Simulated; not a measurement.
# O6ZrSr2Re, r2SCAN: a self-consistent calculation at fixed positions

Program: an electronic-structure code (development build), plane waves with its own PAW datasets. The cell is a known structure type with other elements put in, at an estimated volume. It was generated, and needn't be a real material.

## Input

Lengths are in Å, energies in eV and positions fractional. Keys for the starting density, mixing and convergence are left out.

```yaml
crystal:
  lattice:
    - [0.0, 4.070098, 4.070098]
    - [4.070098, 0.0, 4.070098]
    - [4.070098, 4.070098, 0.0]
  atoms:
    - { symbol: O, position: [0.75, 0.25, 0.25] }
    - { symbol: O, position: [0.25, 0.75, 0.25] }
    - { symbol: O, position: [0.25, 0.75, 0.75] }
    - { symbol: O, position: [0.75, 0.25, 0.75] }
    - { symbol: O, position: [0.25, 0.25, 0.75] }
    - { symbol: O, position: [0.75, 0.75, 0.25] }
    - { symbol: Zr, position: [0.5, 0.5, 0.5] }
    - { symbol: Sr, position: [0.25, 0.25, 0.25] }
    - { symbol: Sr, position: [0.75, 0.75, 0.75] }
    - { symbol: Re, position: [0.0, 0.0, 0.0] }
kpoints:
  mp_grid: { grid: [4, 4, 4], shift: [0.0, 0.0, 0.0] }
magnetization:
  spin_polarized: false
scf:
  occupations: { method: fermi_dirac }
  lower_state_search: "off"
hamiltonian:
  pseudopotentials: { kind: paw }
  xc: r2scan
basis:
  ecutwfc: 500
```

## Result

- Free energy: -25610.3893 eV per cell, -2561.0389 eV per atom (its zero depends on the PAW datasets)
- Energy extrapolated to zero smearing: -25610.2975 eV per cell
- Valence electrons: 83
- k-points at the start of the run: 8
- Spin: not polarised

Electrons near each atom are the smooth valence density's integral over a sphere (radii in Å: O 0.95, Zr 1.40, Sr 1.40, Re 1.40). The spheres may overlap, only waves up to 11 Å⁻¹ are summed, and the values aren't ionic charges.

| Atom | Electrons |
|---|---|
| O 1 | 5.77 |
| O 2 | 5.77 |
| O 3 | 5.77 |
| O 4 | 5.77 |
| O 5 | 5.77 |
| O 6 | 5.77 |
| Zr 7 | 10.79 |
| Sr 8 | 7.98 |
| Sr 9 | 7.98 |
| Re 10 | 13.98 |

Long-wave Fourier components of the smooth valence density, as its integral over the cell times exp(-iG·r), in electrons:

| h k l | d, Å | Re | Im |
|---|---|---|---|
| 0 0 1 | 4.700 | 2.73 | 0.00 |
| 0 1 0 | 4.700 | 2.73 | 0.00 |
| 1 0 0 | 4.700 | 2.73 | 0.00 |
| 1 1 1 | 4.700 | 2.73 | 0.00 |
| 0 1 1 | 4.070 | 16.3 | 0.00 |
| 1 0 1 | 4.070 | 16.3 | 0.00 |
| 1 1 0 | 4.070 | 16.3 | 0.00 |
| 0 1 -1 | 2.878 | 13.3 | 0.00 |
| 1 0 -1 | 2.878 | 13.3 | 0.00 |
| 1 1 2 | 2.878 | 13.3 | 0.00 |
| 1 -1 0 | 2.878 | 13.3 | 0.00 |
| 1 2 1 | 2.878 | 13.3 | 0.00 |
| 2 1 1 | 2.878 | 13.3 | 0.00 |
| 0 1 2 | 2.454 | 1.85 | 0.00 |

This state isn't known to be the ground state.
